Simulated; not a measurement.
# Co4Sc4O12, PBE +U: a self-consistent calculation at fixed positions

Program: an electronic-structure code (development build), plane waves with its own PAW datasets. The cell is a known structure type with other elements put in, at an estimated volume. It was generated, and needn't be a real material.

## Input

Lengths are in Å, energies in eV and positions fractional. Keys for the starting density, mixing and convergence are left out.

```yaml
crystal:
  lattice:
    - [5.13531527, 0.0, 4.38905785]
    - [-2.56765814, 4.44731629, 0.0]
    - [5.13531527, 0.0, -4.38905785]
  atoms:
    - { symbol: Co, position: [0.0, 0.0, 0.0] }
    - { symbol: Co, position: [0.5, 0.0, 0.5] }
    - { symbol: Co, position: [0.25, 0.0, 0.75] }
    - { symbol: Co, position: [0.75, 0.0, 0.25] }
    - { symbol: Sc, position: [0.04165, 0.6667, 0.29165] }
    - { symbol: Sc, position: [0.54165, 0.6667, 0.79165] }
    - { symbol: Sc, position: [0.4583, 0.3333, 0.2083] }
    - { symbol: Sc, position: [0.9583, 0.3333, 0.7083] }
    - { symbol: O, position: [0.1981, 0.8538, 0.9481] }
    - { symbol: O, position: [0.6981, 0.8538, 0.4481] }
    - { symbol: O, position: [0.0212, 0.1462, 0.2712] }
    - { symbol: O, position: [0.5212, 0.1462, 0.7712] }
    - { symbol: O, position: [0.1981, 0.2924, 0.9481] }
    - { symbol: O, position: [0.6981, 0.2924, 0.4481] }
    - { symbol: O, position: [0.3019, 0.1462, 0.5519] }
    - { symbol: O, position: [0.8019, 0.1462, 0.0519] }
    - { symbol: O, position: [0.4788, 0.8538, 0.2288] }
    - { symbol: O, position: [0.9788, 0.8538, 0.7288] }
    - { symbol: O, position: [0.3019, 0.7076, 0.5519] }
    - { symbol: O, position: [0.8019, 0.7076, 0.0519] }
kpoints:
  mp_grid: { grid: [3, 4, 3], shift: [0.5, 0.0, 0.5] }
magnetization:
  spin_polarized: true
scf:
  occupations: { method: fermi_dirac }
hamiltonian:
  pseudopotentials: { kind: paw }
  xc: pbe
  hubbard:
    projectors: all-electron-ortho-atomic
    sites: [{ species: Co, l: d, u_eff: 2.01 }]
basis:
  ecutwfc: 420
```

## Result

- Free energy: -35844.5890 eV per cell, -1792.2295 eV per atom (its zero depends on the PAW datasets)
- Energy extrapolated to zero smearing: -35844.5444 eV per cell
- Valence electrons: 184
- k-points at the start of the run: 14
- Spin: collinear, with every site's spin moment under 0.01 μB

Electrons near each atom are the smooth valence density's integral over a sphere (radii in Å: Co 1.39, Sc 1.40, O 0.95). The spheres may overlap, only waves up to 11 Å⁻¹ are summed, and the values aren't ionic charges.

| Atom | Electrons |
|---|---|
| Co 1 | 21.46 |
| Co 2 | 21.46 |
| Co 3 | 21.46 |
| Co 4 | 21.46 |
| Sc 5 | 9.13 |
| Sc 6 | 9.13 |
| Sc 7 | 9.13 |
| Sc 8 | 9.13 |
| O 9 | 5.89 |
| O 10 | 5.89 |
| O 11 | 5.89 |
| O 12 | 5.89 |
| O 13 | 5.89 |
| O 14 | 5.89 |
| O 15 | 5.89 |
| O 16 | 5.89 |
| O 17 | 5.89 |
| O 18 | 5.89 |
| O 19 | 5.89 |
| O 20 | 5.89 |

Long-wave Fourier components of the smooth valence density, as its integral over the cell times exp(-iG·r), in electrons:

| h k l | d, Å | Re | Im |
|---|---|---|---|
| 0 1 0 | 4.447 | 62.1 | 0.00 |
| 1 -1 1 | 4.447 | 62.1 | -0.01 |
| 1 0 1 | 4.447 | 62.1 | -0.01 |
| 1 1 -1 | 3.124 | -10.5 | 0.00 |
| 1 -1 -1 | 3.124 | 10.5 | 0.00 |
| 0 1 -2 | 3.124 | 10.5 | -0.01 |
| 2 -1 0 | 3.124 | -10.5 | -0.01 |
| 0 0 2 | 3.124 | -10.5 | -0.01 |
| 2 0 0 | 3.124 | 10.5 | 0.01 |
| 1 -2 1 | 2.568 | 53.6 | 0.01 |
| 1 1 1 | 2.568 | 53.6 | 0.01 |
| 2 -1 2 | 2.568 | 53.6 | 0.01 |
| 0 2 0 | 2.224 | 13.2 | 0.00 |
| 2 -2 2 | 2.224 | 13.3 | -0.01 |

This state isn't known to be the ground state.
